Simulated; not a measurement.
# CaSi6, r2SCAN: a self-consistent calculation at fixed positions

Program: an electronic-structure code (development build), plane waves with its own PAW datasets. The cell is a known structure type with other elements put in, then strained and with its atoms displaced. It was generated, and needn't be a real material.

## Input

Lengths are in Å, energies in eV and positions fractional. Keys for the starting density, mixing and convergence are left out.

```yaml
crystal:
  lattice:
    - [4.946687, 0.02046, 0.033815]
    - [0.02046, 4.879819, 0.049355]
    - [0.033815, 0.049355, 4.908764]
  atoms:
    - { symbol: Ca, position: [0.511662, 0.499219, 0.484163] }
    - { symbol: Si, position: [0.039066, 0.000424, 0.301159] }
    - { symbol: Si, position: [0.978545, 0.998759, 0.712079] }
    - { symbol: Si, position: [0.332074, 0.987251, 0.991119] }
    - { symbol: Si, position: [0.729612, 0.983167, 0.039575] }
    - { symbol: Si, position: [0.985246, 0.278928, 0.993886] }
    - { symbol: Si, position: [0.018758, 0.72215, 0.03125] }
kpoints:
  mp_grid: { grid: [4, 4, 4], shift: [0.0, 0.0, 0.0] }
magnetization:
  spin_polarized: false
scf:
  occupations: { method: fermi_dirac }
  lower_state_search: "off"
hamiltonian:
  pseudopotentials: { kind: paw }
  xc: r2scan
basis:
  ecutwfc: 500
```

## Result

- Free energy: -5639.3712 eV per cell, -805.6245 eV per atom (its zero depends on the PAW datasets)
- Energy extrapolated to zero smearing: -5639.3009 eV per cell
- Valence electrons: 34
- k-points at the start of the run: 36
- Spin: not polarised

Electrons near each atom are the smooth valence density's integral over a sphere (radii in Å: Ca 1.40, Si 1.40). The spheres may overlap, only waves up to 11 Å⁻¹ are summed, and the values aren't ionic charges.

| Atom | Electrons |
|---|---|
| Ca 1 | 8.30 |
| Si 2 | 5.18 |
| Si 3 | 4.95 |
| Si 4 | 4.71 |
| Si 5 | 5.43 |
| Si 6 | 4.97 |
| Si 7 | 5.21 |

Long-wave Fourier components of the smooth valence density, as its integral over the cell times exp(-iG·r), in electrons:

| h k l | d, Å | Re | Im |
|---|---|---|---|
| 1 0 0 | 4.946 | 1.00 | 0.58 |
| 0 0 1 | 4.908 | 1.20 | -1.61 |
| 0 1 0 | 4.879 | 1.82 | 0.47 |
| 1 0 1 | 3.508 | 7.44 | 0.20 |
| 0 1 1 | 3.495 | 8.40 | 0.70 |
| 1 1 0 | 3.488 | 8.17 | -0.44 |
| 1 0 -1 | 3.460 | 7.62 | -0.64 |
| 1 -1 0 | 3.459 | 7.51 | -0.35 |
| 0 1 -1 | 3.426 | 7.41 | -0.08 |
| 1 1 1 | 2.876 | -6.27 | -0.01 |
| 1 -1 -1 | 2.834 | -6.24 | 1.13 |
| 1 -1 1 | 2.821 | -6.90 | 0.11 |
| 1 1 -1 | 2.811 | -6.28 | 0.94 |
| 2 0 0 | 2.473 | 6.19 | -0.47 |

This state isn't known to be the ground state.
